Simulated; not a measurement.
# Se6NaTl2Rh, r2SCAN: a self-consistent calculation at fixed positions

Program: an electronic-structure code (development build), plane waves with its own PAW datasets. The cell is a known structure type with other elements put in, at an estimated volume. It was generated, and needn't be a real material.

## Input

Lengths are in Å, energies in eV and positions fractional. Keys for the starting density, mixing and convergence are left out.

```yaml
crystal:
  lattice:
    - [0.0, 5.028954, 5.028954]
    - [5.028954, 0.0, 5.028954]
    - [5.028954, 5.028954, 0.0]
  atoms:
    - { symbol: Se, position: [0.767, 0.233, 0.233] }
    - { symbol: Se, position: [0.233, 0.767, 0.233] }
    - { symbol: Se, position: [0.233, 0.767, 0.767] }
    - { symbol: Se, position: [0.767, 0.233, 0.767] }
    - { symbol: Se, position: [0.233, 0.233, 0.767] }
    - { symbol: Se, position: [0.767, 0.767, 0.233] }
    - { symbol: Na, position: [0.5, 0.5, 0.5] }
    - { symbol: Tl, position: [0.25, 0.25, 0.25] }
    - { symbol: Tl, position: [0.75, 0.75, 0.75] }
    - { symbol: Rh, position: [0.0, 0.0, 0.0] }
kpoints:
  mp_grid: { grid: [3, 3, 3], shift: [0.0, 0.0, 0.0] }
magnetization:
  spin_polarized: false
scf:
  occupations: { method: fermi_dirac, width: 0.0329 }
  lower_state_search: "off"
hamiltonian:
  pseudopotentials: { kind: paw }
  xc: r2scan
basis:
  ecutwfc: 500
```

## Result

- Free energy: -63689.3025 eV per cell, -6368.9303 eV per atom (its zero depends on the PAW datasets)
- Energy extrapolated to zero smearing: -63689.2537 eV per cell
- Valence electrons: 148
- k-points at the start of the run: 4
- Spin: not polarised

Electrons near each atom are the smooth valence density's integral over a sphere (radii in Å: Se 1.40, Na 1.40, Tl 1.40, Rh 1.40). The spheres may overlap, only waves up to 11 Å⁻¹ are summed, and the values aren't ionic charges.

| Atom | Electrons |
|---|---|
| Se 1 | 14.95 |
| Se 2 | 14.95 |
| Se 3 | 14.95 |
| Se 4 | 14.95 |
| Se 5 | 14.95 |
| Se 6 | 14.95 |
| Na 7 | 8.52 |
| Tl 8 | 11.11 |
| Tl 9 | 11.11 |
| Rh 10 | 16.83 |

Long-wave Fourier components of the smooth valence density, as its integral over the cell times exp(-iG·r), in electrons:

| h k l | d, Å | Re | Im |
|---|---|---|---|
| 0 0 1 | 5.807 | 15.8 | 0.00 |
| 0 1 0 | 5.807 | 15.8 | 0.00 |
| 1 0 0 | 5.807 | 15.8 | 0.00 |
| 1 1 1 | 5.807 | 15.8 | 0.00 |
| 0 1 1 | 5.029 | 29.9 | 0.00 |
| 1 0 1 | 5.029 | 29.9 | 0.00 |
| 1 1 0 | 5.029 | 29.9 | 0.00 |
| 1 2 1 | 3.556 | 12.3 | 0.00 |
| 2 1 1 | 3.556 | 12.3 | 0.00 |
| 0 1 -1 | 3.556 | 12.3 | 0.00 |
| 1 0 -1 | 3.556 | 12.3 | 0.00 |
| 1 1 2 | 3.556 | 12.3 | 0.00 |
| 1 -1 0 | 3.556 | 12.3 | 0.00 |
| 0 1 2 | 3.033 | 1.92 | 0.00 |

This state isn't known to be the ground state.
